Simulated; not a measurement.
# Co2B2O8, a composed functional: a self-consistent calculation at fixed positions

Program: an electronic-structure code (development build), plane waves with its own PAW datasets. The cell is a known structure type with other elements put in, at an estimated volume. It was generated, and needn't be a real material.

## Input

Lengths are in Å, energies in eV and positions fractional. Keys for the starting density, mixing and convergence are left out.

```yaml
crystal:
  lattice:
    - [-3.05175556, 3.05175556, 2.7626574]
    - [3.05175556, -3.05175556, 2.7626574]
    - [3.05175556, 3.05175556, -2.7626574]
  atoms:
    - { symbol: Co, position: [0.875, 0.125, 0.75] }
    - { symbol: Co, position: [0.125, 0.875, 0.25] }
    - { symbol: B, position: [0.375, 0.625, 0.75] }
    - { symbol: B, position: [0.625, 0.375, 0.25] }
    - { symbol: O, position: [0.26119, 0.19533, 0.06586] }
    - { symbol: O, position: [0.19533, 0.62947, 0.93414] }
    - { symbol: O, position: [0.62947, 0.19533, 0.43414] }
    - { symbol: O, position: [0.19533, 0.26119, 0.56586] }
    - { symbol: O, position: [0.73881, 0.80467, 0.93414] }
    - { symbol: O, position: [0.80467, 0.73881, 0.43414] }
    - { symbol: O, position: [0.37053, 0.80467, 0.56586] }
    - { symbol: O, position: [0.80467, 0.37053, 0.06586] }
kpoints:
  mp_grid: { grid: [5, 5, 4], shift: [0.5, 0.5, 0.0] }
magnetization:
  spin_polarized: false
scf:
  occupations: { method: cold, width: 0.0245 }
  lower_state_search: "off"
hamiltonian:
  pseudopotentials: { kind: paw }
  xc: { exchange: { rpbe: 0.48, rpw86: 0.52 }, correlation: pbe }
basis:
  ecutwfc: 420
```

## Result

- Free energy: -15160.3899 eV per cell, -1263.3658 eV per atom (its zero depends on the PAW datasets)
- Energy extrapolated to zero smearing: -15160.3894 eV per cell
- Valence electrons: 88
- k-points at the start of the run: 33
- Spin: not polarised

Electrons near each atom are the smooth valence density's integral over a sphere (radii in Å: Co 1.39, B 1.15, O 0.95). The spheres may overlap, only waves up to 11 Å⁻¹ are summed, and the values aren't ionic charges.

| Atom | Electrons |
|---|---|
| Co 1 | 17.10 |
| Co 2 | 17.10 |
| B 3 | 4.64 |
| B 4 | 4.64 |
| O 5 | 5.67 |
| O 6 | 5.67 |
| O 7 | 5.67 |
| O 8 | 5.67 |
| O 9 | 5.67 |
| O 10 | 5.67 |
| O 11 | 5.67 |
| O 12 | 5.67 |

Long-wave Fourier components of the smooth valence density, as its integral over the cell times exp(-iG·r), in electrons:

| h k l | d, Å | Re | Im |
|---|---|---|---|
| 0 1 0 | 4.096 | 16.5 | 0.00 |
| 0 1 -1 | 4.096 | -16.5 | 0.00 |
| 1 0 0 | 4.096 | 16.5 | 0.00 |
| 1 0 -1 | 4.096 | 16.5 | 0.00 |
| 1 -1 1 | 3.052 | -32.8 | 0.00 |
| 1 -1 -1 | 3.052 | 32.8 | 0.00 |
| 0 1 1 | 2.447 | 5.30 | 0.00 |
| 0 1 -2 | 2.447 | -5.29 | 0.00 |
| 1 0 1 | 2.447 | -5.30 | 0.00 |
| 1 0 -2 | 2.447 | -5.29 | 0.00 |
| 1 -2 0 | 2.447 | -5.30 | 0.00 |
| 1 -2 1 | 2.447 | -5.30 | 0.00 |
| 2 -1 0 | 2.447 | -5.30 | 0.00 |
| 2 -1 -1 | 2.447 | 5.30 | 0.00 |

This state isn't known to be the ground state.
